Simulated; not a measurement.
# Ca4O6Cu2, r2SCAN: a self-consistent calculation at fixed positions

Program: an electronic-structure code (development build), plane waves with its own PAW datasets. The cell matches entry 1525978 of the Crystallography Open Database, at 0.975 times its volume per atom.

## Input

Lengths are in Å, energies in eV and positions fractional. Keys for the starting density, mixing and convergence are left out.

```yaml
crystal:
  lattice:
    - [0.0, 3.73190731, 0.0]
    - [6.06447334, -1.86595365, 1.61256478]
    - [-12.12894668, 0.0, 3.22512957]
  atoms:
    - { symbol: Ca, position: [0.0805, 0.161, 0.4195] }
    - { symbol: Ca, position: [0.5805, 0.161, 0.9195] }
    - { symbol: Ca, position: [0.4195, 0.839, 0.0805] }
    - { symbol: Ca, position: [0.9195, 0.839, 0.5805] }
    - { symbol: O, position: [0.0, 0.0, 0.0] }
    - { symbol: O, position: [0.5, 0.0, 0.5] }
    - { symbol: Cu, position: [0.0, 0.0, 0.5] }
    - { symbol: Cu, position: [0.5, 0.0, 0.0] }
    - { symbol: O, position: [0.1695, 0.339, 0.3305] }
    - { symbol: O, position: [0.6695, 0.339, 0.8305] }
    - { symbol: O, position: [0.3305, 0.661, 0.1695] }
    - { symbol: O, position: [0.8305, 0.661, 0.6695] }
kpoints:
  mp_grid: { grid: [6, 6, 3], shift: [0.0, 0.0, 0.5] }
magnetization:
  spin_polarized: true
scf:
  occupations: { method: fermi_dirac }
hamiltonian:
  pseudopotentials: { kind: paw }
  xc: r2scan
basis:
  ecutwfc: 500
```

## Result

- Free energy: -23955.4178 eV per cell, -1996.2848 eV per atom (its zero depends on the PAW datasets)
- Energy extrapolated to zero smearing: -23955.3444 eV per cell
- Valence electrons: 114
- k-points at the start of the run: 34
- Spin: collinear
- Total spin moment of the cell: about 2.0 μB

Electrons near each atom are the smooth valence density's integral over a sphere (radii in Å: Ca 1.40, O 0.95, Cu 1.40). The spheres may overlap, only waves up to 11 Å⁻¹ are summed, and the values aren't ionic charges. The spin moments are the program's own, from other spheres that don't overlap.

| Atom | Electrons | Spin moment, μB |
|---|---|---|
| Ca 1 | 9.26 | 0.00 |
| Ca 2 | 9.26 | 0.00 |
| Ca 3 | 9.26 | 0.00 |
| Ca 4 | 9.26 | 0.00 |
| O 5 | 5.59 | 0.50 |
| O 6 | 5.59 | 0.50 |
| Cu 7 | 19.93 | 0.07 |
| Cu 8 | 19.93 | 0.07 |
| O 9 | 5.63 | 0.22 |
| O 10 | 5.63 | 0.22 |
| O 11 | 5.63 | 0.22 |
| O 12 | 5.63 | 0.22 |

Long-wave Fourier components of the smooth valence density, as its integral over the cell times exp(-iG·r), in electrons:

| h k l | d, Å | Re | Im |
|---|---|---|---|
| 0 1 -2 | 6.064 | 21.8 | 0.00 |
| 1 0 -1 | 3.567 | -24.1 | 0.00 |
| 1 -1 1 | 3.567 | -24.1 | 0.00 |
| 0 0 2 | 3.117 | 41.3 | 0.00 |
| 0 1 0 | 3.117 | 41.3 | 0.00 |
| 0 2 -4 | 3.032 | 12.6 | 0.00 |
| 1 1 -3 | 2.742 | -15.8 | 0.00 |
| 1 -2 3 | 2.742 | -15.8 | 0.00 |
| 0 1 -4 | 2.521 | 31.0 | 0.00 |
| 0 2 -2 | 2.521 | 31.0 | 0.00 |
| 1 0 1 | 2.440 | -53.0 | 0.00 |
| 1 -1 -1 | 2.440 | -53.0 | 0.00 |
| 1 0 -3 | 2.264 | -4.49 | 0.00 |
| 1 -1 3 | 2.264 | -4.49 | 0.00 |

This state isn't known to be the ground state.
